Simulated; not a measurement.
# Cs5, PBE: a self-consistent calculation at fixed positions

Program: an electronic-structure code (development build), plane waves with its own PAW datasets. The system is an isolated atom, molecule or cluster in a periodic box.

## Input

Lengths are in Å, energies in eV and positions fractional. Keys for the starting density, mixing and convergence are left out.

```yaml
crystal:
  lattice:
    - [16.069583, 0.0, 0.0]
    - [0.0, 13.913987, 0.0]
    - [0.0, 0.0, 13.4872]
  atoms:
    - { symbol: Cs, position: [0.549815231, 0.415989517, 0.62638268] }
    - { symbol: Cs, position: [0.281216417, 0.45901041, 0.664939309] }
    - { symbol: Cs, position: [0.651425349, 0.324783287, 0.335060691] }
    - { symbol: Cs, position: [0.718783583, 0.675216713, 0.620094233] }
    - { symbol: Cs, position: [0.545251211, 0.618097251, 0.365902933] }
kpoints:
  mp_grid: { grid: [1, 1, 1], shift: [0.0, 0.0, 0.0] }
magnetization:
  spin_polarized: false
scf:
  occupations: { method: methfessel_paxton, width: 0.0366 }
  lower_state_search: "off"
hamiltonian:
  pseudopotentials: { kind: paw }
  xc: pbe
total_charge: -1
basis:
  ecutwfc: 420
```

## Result

- Free energy: -28352.1885 eV per cell, -5670.4377 eV per atom (its zero depends on the PAW datasets)
- Energy extrapolated to zero smearing: -28352.1907 eV per cell
- Valence electrons: 46
- k-points at the start of the run: 1
- Spin: not polarised

Electrons near each atom are the smooth valence density's integral over a sphere (radii in Å: Cs 1.40). The spheres may overlap, only waves up to 11 Å⁻¹ are summed, and the values aren't ionic charges.

| Atom | Electrons |
|---|---|
| Cs 1 | 6.67 |
| Cs 2 | 6.65 |
| Cs 3 | 6.65 |
| Cs 4 | 6.65 |
| Cs 5 | 6.67 |

Long-wave Fourier components of the smooth valence density, as its integral over the cell times exp(-iG·r), in electrons:

| h k l | d, Å | Re | Im |
|---|---|---|---|
| 1 0 0 | 16.070 | -24.8 | 12.1 |
| 0 1 0 | 13.914 | -29.5 | -0.73 |
| 0 0 1 | 13.487 | -26.3 | 5.57 |
| 1 1 0 | 10.519 | 12.9 | -0.74 |
| 1 -1 0 | 10.519 | 20.3 | -4.61 |
| 1 0 1 | 10.331 | 21.9 | -6.43 |
| 1 0 -1 | 10.331 | 7.69 | -10.1 |
| 0 1 1 | 9.684 | 14.3 | -7.76 |
| 0 1 -1 | 9.684 | 19.7 | 5.12 |
| 1 1 1 | 8.294 | -15.0 | -6.45 |
| 1 1 -1 | 8.294 | 1.16 | 10.7 |
| 1 -1 1 | 8.294 | -17.3 | 12.6 |
| 1 -1 -1 | 8.294 | -9.31 | -6.24 |
| 2 0 0 | 8.035 | -4.00 | -15.2 |

This state isn't known to be the ground state.
